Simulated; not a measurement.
# I3Cs, a composed functional: a self-consistent calculation at fixed positions

Program: an electronic-structure code (development build), plane waves with its own PAW datasets. The cell is a crystal's, with a point defect. It was generated, and needn't be a real material.

## Input

Lengths are in Å, energies in eV and positions fractional. Keys for the starting density, mixing and convergence are left out.

```yaml
crystal:
  lattice:
    - [4.114099, 2.248045, 3.350727]
    - [-4.167256, 2.310286, 3.371078]
    - [0.027324, -4.595648, 3.386355]
  atoms:
    - { symbol: I, position: [0.520288, 0.081935, 0.474777] }
    - { symbol: I, position: [0.480949, 0.529394, 0.972597] }
    - { symbol: I, position: [0.978861, 0.534932, 0.477257] }
    - { symbol: Cs, position: [0.973854, 0.997425, 0.054849] }
kpoints:
  mp_grid: { grid: [3, 3, 3], shift: [0.0, 0.5, 0.5] }
magnetization:
  spin_polarized: false
scf:
  occupations: { method: cold, width: 0.236 }
  lower_state_search: "off"
hamiltonian:
  pseudopotentials: { kind: paw }
  xc: { exchange: b88, correlation: lyp }
basis:
  ecutwfc: 420
```

## Result

- Free energy: -28283.4804 eV per cell, -7070.8701 eV per atom (its zero depends on the PAW datasets)
- Energy extrapolated to zero smearing: -28283.4648 eV per cell
- Valence electrons: 60
- k-points at the start of the run: 14
- Spin: not polarised

Electrons near each atom are the smooth valence density's integral over a sphere (radii in Å: I 1.40, Cs 1.40). The spheres may overlap, only waves up to 11 Å⁻¹ are summed, and the values aren't ionic charges.

| Atom | Electrons |
|---|---|
| I 1 | 14.99 |
| I 2 | 14.97 |
| I 3 | 14.98 |
| Cs 4 | 6.69 |

Long-wave Fourier components of the smooth valence density, as its integral over the cell times exp(-iG·r), in electrons:

| h k l | d, Å | Re | Im |
|---|---|---|---|
| 0 1 0 | 5.834 | -9.43 | -1.20 |
| 1 0 0 | 5.758 | -8.12 | 3.07 |
| 0 0 1 | 5.704 | -8.40 | -4.02 |
| 1 -1 0 | 4.140 | -6.72 | -4.61 |
| 1 0 1 | 4.125 | -6.85 | -7.54 |
| 0 1 1 | 4.123 | -7.31 | 2.03 |
| 1 1 0 | 4.058 | -5.43 | 8.63 |
| 0 1 -1 | 4.036 | -5.42 | 9.39 |
| 1 0 -1 | 3.984 | -8.88 | -0.45 |
| 1 1 1 | 3.369 | 35.5 | -3.96 |
| 1 -1 1 | 3.366 | 32.6 | 15.3 |
| 1 -1 -1 | 3.335 | 35.5 | 7.92 |
| 1 1 -1 | 3.247 | 31.5 | -11.0 |
| 0 2 0 | 2.917 | 25.9 | -16.1 |

This state isn't known to be the ground state.
